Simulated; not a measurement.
# O4Na2Mn2, r2SCAN +U: a self-consistent calculation at fixed positions

Program: an electronic-structure code (development build), plane waves with its own PAW datasets. The cell matches entry 1527537 of the Crystallography Open Database, at 0.992 times its volume per atom.

## Input

Lengths are in Å, energies in eV and positions fractional. Keys for the starting density, mixing and convergence are left out.

```yaml
crystal:
  lattice:
    - [2.85135392, 0.0, 0.0]
    - [0.0, 6.32104971, 0.0]
    - [0.0, 0.0, 4.77220304]
  atoms:
    - { symbol: O, position: [0.25, 0.172, 0.75] }
    - { symbol: O, position: [0.75, 0.828, 0.25] }
    - { symbol: Na, position: [0.25, 0.133, 0.25] }
    - { symbol: Na, position: [0.75, 0.867, 0.75] }
    - { symbol: O, position: [0.25, 0.582, 0.75] }
    - { symbol: O, position: [0.75, 0.418, 0.25] }
    - { symbol: Mn, position: [0.25, 0.6265, 0.25], spin: 4.5 }
    - { symbol: Mn, position: [0.75, 0.3735, 0.75], spin: -4.5 }
kpoints:
  mp_grid: { grid: [6, 3, 4], shift: [0.0, 0.5, 0.0] }
magnetization:
  spin_polarized: true
scf:
  occupations: { method: fermi_dirac }
hamiltonian:
  pseudopotentials: { kind: paw }
  xc: r2scan
  hubbard: { projectors: atomic, sites: [{ species: Mn, l: d, u_eff: 4.73 }] }
basis:
  ecutwfc: 500
```

## Result

- Free energy: -13060.9685 eV per cell, -1632.6211 eV per atom (its zero depends on the PAW datasets)
- Energy extrapolated to zero smearing: -13060.9684 eV per cell
- Valence electrons: 72
- k-points at the start of the run: 24
- Spin: collinear
- Total spin moment of the cell: about 0.0 μB

Electrons near each atom are the smooth valence density's integral over a sphere (radii in Å: O 0.95, Na 1.40, Mn 1.40). The spheres may overlap, only waves up to 11 Å⁻¹ are summed, and the values aren't ionic charges. The spin moments are the program's own, from other spheres that don't overlap.

| Atom | Electrons | Spin moment, μB |
|---|---|---|
| O 1 | 5.76 | 0.08 |
| O 2 | 5.76 | -0.08 |
| Na 3 | 8.53 | 0.00 |
| Na 4 | 8.53 | 0.00 |
| O 5 | 5.77 | 0.14 |
| O 6 | 5.77 | -0.14 |
| Mn 7 | 15.00 | 3.46 |
| Mn 8 | 15.00 | -3.46 |

Long-wave Fourier components of the smooth valence density, as its integral over the cell times exp(-iG·r), in electrons:

| h k l | d, Å | Re | Im |
|---|---|---|---|
| 0 1 0 | 6.321 | -12.4 | 0.00 |
| 0 1 1 | 3.809 | 9.63 | 0.00 |
| 0 1 -1 | 3.809 | -9.63 | 0.00 |
| 0 2 0 | 3.160 | -2.20 | 0.00 |
| 0 2 1 | 2.635 | -17.4 | 0.00 |
| 0 2 -1 | 2.635 | 17.4 | 0.00 |
| 1 1 0 | 2.599 | 0.79 | 0.00 |
| 1 -1 0 | 2.599 | -0.79 | 0.00 |
| 1 0 1 | 2.448 | -14.5 | 0.00 |
| 1 0 -1 | 2.448 | 14.5 | 0.00 |
| 0 0 2 | 2.386 | -44.5 | 0.00 |
| 1 1 1 | 2.283 | 1.15 | 0.00 |
| 1 1 -1 | 2.283 | -1.15 | 0.00 |
| 1 -1 1 | 2.283 | 1.15 | 0.00 |

This state isn't known to be the ground state.
